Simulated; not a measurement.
# Si4Ir4, PBE: a self-consistent calculation at fixed positions

Program: an electronic-structure code (development build), plane waves with its own PAW datasets. The cell is a crystal's, with a point defect. It was generated, and needn't be a real material.

## Input

Lengths are in Å, energies in eV and positions fractional. Keys for the starting density, mixing and convergence are left out.

```yaml
crystal:
  lattice:
    - [4.682135, 0.128133, 0.037506]
    - [0.128133, 4.643763, -0.012731]
    - [0.037506, -0.012731, 4.686878]
  atoms:
    - { symbol: Si, position: [0.143317, 0.135241, 0.154499] }
    - { symbol: Ir, position: [0.354542, 0.851996, 0.62796] }
    - { symbol: Ir, position: [0.639271, 0.371984, 0.856076] }
    - { symbol: Ir, position: [0.864655, 0.630853, 0.370702] }
    - { symbol: Ir, position: [0.829733, 0.835447, 0.823834] }
    - { symbol: Si, position: [0.667257, 0.162905, 0.341609] }
    - { symbol: Si, position: [0.339697, 0.652195, 0.170171] }
    - { symbol: Si, position: [0.155982, 0.334515, 0.660914] }
kpoints:
  mp_grid: { grid: [4, 4, 4], shift: [0.5, 0.0, 0.0] }
magnetization:
  spin_polarized: false
scf:
  occupations: { method: fermi_dirac }
  lower_state_search: "off"
hamiltonian:
  pseudopotentials: { kind: paw }
  xc: pbe
basis:
  ecutwfc: 420
```

## Result

- Free energy: -50281.3642 eV per cell, -6285.1705 eV per atom (its zero depends on the PAW datasets)
- Energy extrapolated to zero smearing: -50281.2755 eV per cell
- Valence electrons: 84
- k-points at the start of the run: 32
- Spin: not polarised

Electrons near each atom are the smooth valence density's integral over a sphere (radii in Å: Si 1.40, Ir 1.40). The spheres may overlap, only waves up to 11 Å⁻¹ are summed, and the values aren't ionic charges.

| Atom | Electrons |
|---|---|
| Si 1 | 3.84 |
| Ir 2 | 16.59 |
| Ir 3 | 16.60 |
| Ir 4 | 16.68 |
| Ir 5 | 16.75 |
| Si 6 | 4.01 |
| Si 7 | 4.16 |
| Si 8 | 4.13 |

Long-wave Fourier components of the smooth valence density, as the integral over the cell of the density times exp(-iG·r), in electrons:

| h k l | d, Å | Re | Im |
|---|---|---|---|
| 0 0 1 | 4.686 | -4.30 | 18.6 |
| 1 0 0 | 4.676 | -1.12 | 17.9 |
| 0 1 0 | 4.638 | -3.30 | 18.6 |
| 1 1 0 | 3.388 | -2.21 | -2.41 |
| 1 0 1 | 3.337 | -5.18 | -1.08 |
| 0 1 -1 | 3.307 | 1.03 | -18.8 |
| 0 1 1 | 3.287 | -4.01 | -3.10 |
| 1 0 -1 | 3.284 | 0.67 | 18.2 |
| 1 -1 0 | 3.206 | -0.05 | -18.2 |
| 1 1 1 | 2.755 | 8.22 | 18.4 |
| 1 1 -1 | 2.736 | 8.97 | -1.09 |
| 1 -1 1 | 2.665 | 9.52 | 1.33 |
| 1 -1 -1 | 2.627 | 9.00 | -0.12 |
| 0 0 2 | 2.343 | -7.39 | 12.5 |

This state isn't known to be the ground state.
